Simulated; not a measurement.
# Zn4Au2Cu2, a composed functional: a self-consistent calculation at fixed positions

Program: an electronic-structure code (development build), plane waves with its own PAW datasets. The cell is a slab in vacuum. It was generated, and needn't be a real material.

## Input

Lengths are in Å, energies in eV and positions fractional. Keys for the starting density, mixing and convergence are left out.

```yaml
crystal:
  lattice:
    - [4.337965, 0.0, 0.0]
    - [2.043568, 3.752834, 0.0]
    - [0.0, 0.0, 23.3558544]
  atoms:
    - { symbol: Zn, position: [0.362377, 0.433873, 0.41044124] }
    - { symbol: Zn, position: [0.668694, 0.718871, 0.55164916] }
    - { symbol: Zn, position: [0.117147, 0.039915, 0.49611476] }
    - { symbol: Zn, position: [0.32161, 0.359546, 0.63606555] }
    - { symbol: Au, position: [0.023127, 0.0208, 0.36393445] }
    - { symbol: Au, position: [0.357752, 0.362386, 0.53094076] }
    - { symbol: Cu, position: [0.646479, 0.727526, 0.44311814] }
    - { symbol: Cu, position: [0.110413, 0.007482, 0.60643278] }
kpoints:
  mp_grid: { grid: [5, 5, 1], shift: [0.5, 0.5, 0.0] }
magnetization:
  spin_polarized: false
scf:
  occupations: { method: fermi_dirac }
  lower_state_search: "off"
hamiltonian:
  pseudopotentials: { kind: paw }
  xc:
    exchange: { pbe: { weight: 1.0, kappa: 0.774, mu: 0.1878 } }
    correlation: { pbe: { weight: 1.0, beta: 0.0858 } }
efield:
  axis: 3
  dipole_correction: true
basis:
  ecutwfc: 420
```

## Result

- Free energy: -52587.2628 eV per cell, -6573.4078 eV per atom (its zero depends on the PAW datasets)
- Energy extrapolated to zero smearing: -52587.2169 eV per cell
- Valence electrons: 124
- k-points at the start of the run: 13
- Spin: not polarised

Electrons near each atom are the smooth valence density's integral over a sphere (radii in Å: Zn 1.40, Au 1.40, Cu 1.40). The spheres may overlap, only waves up to 11 Å⁻¹ are summed, and the values aren't ionic charges.

| Atom | Electrons |
|---|---|
| Zn 1 | 11.30 |
| Zn 2 | 11.56 |
| Zn 3 | 11.63 |
| Zn 4 | 11.27 |
| Au 5 | 17.70 |
| Au 6 | 18.18 |
| Cu 7 | 18.47 |
| Cu 8 | 18.54 |

Long-wave Fourier components of the smooth valence density, as its integral over the cell times exp(-iG·r), in electrons:

| h k l | d, Å | Re | Im |
|---|---|---|---|
| 0 0 1 | 23.356 | -104 | 0.67 |
| 0 0 2 | 11.678 | 57.1 | -2.18 |
| 0 0 3 | 7.785 | -7.72 | 4.03 |
| 0 0 4 | 5.839 | -20.9 | -4.68 |
| 0 0 5 | 4.671 | 22.4 | 3.27 |
| 0 0 6 | 3.893 | -7.34 | -1.10 |
| 1 0 0 | 3.810 | -0.23 | -24.1 |
| 1 0 1 | 3.760 | 15.3 | 15.7 |
| 1 0 -1 | 3.760 | -6.88 | 20.6 |
| 0 1 0 | 3.753 | 11.1 | -1.35 |
| 0 1 1 | 3.705 | 0.30 | -3.25 |
| 0 1 -1 | 3.705 | -13.8 | 0.85 |
| 1 1 0 | 3.701 | 7.92 | -8.79 |
| 1 1 1 | 3.655 | -5.42 | 2.66 |

This state isn't known to be the ground state.
